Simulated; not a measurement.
# NaTaF3, a composed functional: a self-consistent calculation at fixed positions

Program: an electronic-structure code (development build), plane waves with its own PAW datasets. The cell is a known structure type with other elements put in, at an estimated volume. It was generated, and needn't be a real material.

## Input

Lengths are in Å, energies in eV and positions fractional. Keys for the starting density, mixing and convergence are left out.

```yaml
crystal:
  lattice:
    - [3.857553, 0.0, 0.0]
    - [0.0, 3.857553, 0.0]
    - [0.0, 0.0, 3.857553]
  atoms:
    - { symbol: Na, position: [0.0, 0.0, 0.0] }
    - { symbol: Ta, position: [0.5, 0.5, 0.5] }
    - { symbol: F, position: [0.5, 0.5, 0.0] }
    - { symbol: F, position: [0.0, 0.5, 0.5] }
    - { symbol: F, position: [0.5, 0.0, 0.5] }
kpoints:
  mp_grid: { grid: [3, 3, 3], shift: [0, 0, 0] }
magnetization:
  spin_polarized: false
scf:
  occupations: { method: fermi_dirac }
hamiltonian:
  pseudopotentials: { kind: paw }
  xc:
    exchange: pbe
    correlation: pbe
    exx: { coeff: 0.263, omega: 0.232 }
basis:
  ecutwfc: 420
```

## Result

The hybrid ran on the mesh above. Its free energy and density were then corrected to a 5×5×5 mesh, by adding the change that a PBE run showed between the two meshes.

- Free energy: -13841.2488 eV per cell, -2768.2498 eV per atom (its zero depends on the PAW datasets)
- Valence electrons: 43
- k-points at the start of the run: 4
- Spin: not polarised

Electrons near each atom are the smooth valence density's integral over a sphere (radii in Å: Na 1.40, Ta 1.40, F 0.96). The spheres may overlap, only waves up to 11 Å⁻¹ are summed, and the values aren't ionic charges.

| Atom | Electrons |
|---|---|
| Na 1 | 8.32 |
| Ta 2 | 12.63 |
| F 3 | 6.92 |
| F 4 | 6.92 |
| F 5 | 6.92 |

Long-wave Fourier components of the smooth valence density, as its integral over the cell times exp(-iG·r), in electrons:

| h k l | d, Å | Re | Im |
|---|---|---|---|
| 0 0 1 | 3.858 | -7.18 | 0.00 |
| 0 1 0 | 3.858 | -7.18 | 0.00 |
| 1 0 0 | 3.858 | -7.18 | 0.00 |
| 0 1 1 | 2.728 | 7.16 | 0.00 |
| 0 1 -1 | 2.728 | 7.16 | 0.00 |
| 1 0 1 | 2.728 | 7.16 | 0.00 |
| 1 0 -1 | 2.728 | 7.16 | 0.00 |
| 1 1 0 | 2.728 | 7.16 | 0.00 |
| 1 -1 0 | 2.728 | 7.16 | 0.00 |
| 1 1 1 | 2.227 | 14.7 | 0.00 |
| 1 1 -1 | 2.227 | 14.7 | 0.00 |
| 1 -1 1 | 2.227 | 14.7 | 0.00 |
| 1 -1 -1 | 2.227 | 14.7 | 0.00 |
| 0 0 2 | 1.929 | 19.9 | 0.00 |

This state isn't known to be the ground state.
